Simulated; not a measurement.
# KP3Ta, a composed functional: a self-consistent calculation at fixed positions

Program: an electronic-structure code (development build), plane waves with its own PAW datasets. The cell is a known structure type with other elements put in, at an estimated volume. It was generated, and needn't be a real material.

## Input

Lengths are in Å, energies in eV and positions fractional. Keys for the starting density, mixing and convergence are left out.

```yaml
crystal:
  lattice:
    - [4.455398, 0.0, 0.0]
    - [0.0, 4.455398, 0.0]
    - [0.0, 0.0, 4.455398]
  atoms:
    - { symbol: K, position: [0.5, 0.5, 0.5] }
    - { symbol: P, position: [0.5, 0.0, 0.0] }
    - { symbol: P, position: [0.0, 0.5, 0.0] }
    - { symbol: P, position: [0.0, 0.0, 0.5] }
    - { symbol: Ta, position: [0.0, 0.0, 0.0] }
kpoints:
  mp_grid: { grid: [3, 3, 3], shift: [0, 0, 0] }
magnetization:
  spin_polarized: false
scf:
  occupations: { method: fermi_dirac }
hamiltonian:
  pseudopotentials: { kind: paw }
  xc:
    exchange: pbe
    correlation: pbe
    exx: { coeff: 0.173, omega: 0.12 }
basis:
  ecutwfc: 420
```

## Result

The hybrid ran on the mesh above. Its free energy and density were then corrected to a 4×4×4 mesh, by adding the change that a PBE run showed between the two meshes.

- Free energy: -13736.9185 eV per cell, -2747.3837 eV per atom (its zero depends on the PAW datasets)
- Valence electrons: 37
- k-points at the start of the run: 4
- Spin: not polarised

Electrons near each atom are the smooth valence density's integral over a sphere (radii in Å: K 1.40, P 1.39, Ta 1.40). The spheres may overlap, only waves up to 11 Å⁻¹ are summed, and the values aren't ionic charges.

| Atom | Electrons |
|---|---|
| K 1 | 7.97 |
| P 2 | 4.91 |
| P 3 | 4.91 |
| P 4 | 4.91 |
| Ta 5 | 12.52 |

Long-wave Fourier components of the smooth valence density, as its integral over the cell times exp(-iG·r), in electrons:

| h k l | d, Å | Re | Im |
|---|---|---|---|
| 0 0 1 | 4.455 | 5.92 | 0.00 |
| 0 1 0 | 4.455 | 5.92 | 0.00 |
| 1 0 0 | 4.455 | 5.92 | 0.00 |
| 0 1 1 | 3.150 | 10.4 | 0.00 |
| 0 1 -1 | 3.150 | 10.4 | 0.00 |
| 1 0 1 | 3.150 | 10.4 | 0.00 |
| 1 0 -1 | 3.150 | 10.4 | 0.00 |
| 1 1 0 | 3.150 | 10.4 | 0.00 |
| 1 -1 0 | 3.150 | 10.4 | 0.00 |
| 1 1 1 | 2.572 | -2.39 | 0.00 |
| 1 1 -1 | 2.572 | -2.39 | 0.00 |
| 1 -1 1 | 2.572 | -2.39 | 0.00 |
| 1 -1 -1 | 2.572 | -2.39 | 0.00 |
| 0 0 2 | 2.228 | 9.66 | 0.00 |

This state isn't known to be the ground state.
